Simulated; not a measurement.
# Re2Ga2Si2B, a composed functional: a self-consistent calculation at fixed positions

Program: an electronic-structure code (development build), plane waves with its own PAW datasets. The cell is a crystal's, with a point defect. It was generated, and needn't be a real material.

## Input

Lengths are in Å, energies in eV and positions fractional. Keys for the starting density, mixing and convergence are left out.

```yaml
crystal:
  lattice:
    - [3.209083, 0.009936, 0.014959]
    - [0.009936, 3.246227, -0.024245]
    - [0.037717, -0.061134, 8.251915]
  atoms:
    - { symbol: Re, position: [0.736418, 0.683193, 0.740831] }
    - { symbol: Re, position: [0.328318, 0.269603, 0.263856] }
    - { symbol: Ga, position: [0.244981, 0.23051, 0.91853] }
    - { symbol: Ga, position: [0.777302, 0.771128, 0.084404] }
    - { symbol: Si, position: [0.724552, 0.78278, 0.407817] }
    - { symbol: Si, position: [0.238453, 0.274178, 0.594853] }
    - { symbol: B, position: [0.273167, 0.730972, 0.464921] }
kpoints:
  mp_grid: { grid: [6, 6, 2], shift: [0.5, 0.5, 0.0] }
magnetization:
  spin_polarized: false
scf:
  occupations: { method: fermi_dirac }
  lower_state_search: "off"
hamiltonian:
  pseudopotentials: { kind: paw }
  xc:
    exchange: { pbe: { weight: 1.0, kappa: 0.98, mu: 0.2749 } }
    correlation: lyp
basis:
  ecutwfc: 420
```

## Result

- Free energy: -30948.4435 eV per cell, -4421.2062 eV per atom (its zero depends on the PAW datasets)
- Energy extrapolated to zero smearing: -30948.3948 eV per cell
- Valence electrons: 67
- k-points at the start of the run: 36
- Spin: not polarised

Electrons near each atom are the smooth valence density's integral over a sphere (radii in Å: Re 1.40, Ga 1.40, Si 1.40, B 1.15). The spheres may overlap, only waves up to 11 Å⁻¹ are summed, and the values aren't ionic charges.

| Atom | Electrons |
|---|---|
| Re 1 | 13.90 |
| Re 2 | 14.02 |
| Ga 3 | 12.44 |
| Ga 4 | 12.46 |
| Si 5 | 5.15 |
| Si 6 | 4.41 |
| B 7 | 4.22 |

Long-wave Fourier components of the smooth valence density, as its integral over the cell times exp(-iG·r), in electrons:

| h k l | d, Å | Re | Im |
|---|---|---|---|
| 0 0 1 | 8.251 | 11.0 | -0.71 |
| 0 0 2 | 4.125 | -7.30 | 1.33 |
| 0 1 0 | 3.246 | -2.62 | 1.01 |
| 1 0 0 | 3.209 | -3.53 | -0.76 |
| 0 1 -1 | 3.036 | 7.78 | 1.32 |
| 0 1 1 | 3.005 | -2.75 | -4.12 |
| 1 0 1 | 3.000 | -3.26 | 4.32 |
| 1 0 -1 | 2.981 | 7.84 | -1.34 |
| 0 0 3 | 2.750 | 2.66 | -1.09 |
| 0 1 -2 | 2.570 | -9.72 | 1.20 |
| 1 0 2 | 2.544 | 19.7 | -4.05 |
| 0 1 2 | 2.533 | 18.8 | 1.72 |
| 1 0 -2 | 2.522 | -10.9 | -0.46 |
| 1 1 0 | 2.289 | -24.4 | 1.67 |

This state isn't known to be the ground state.
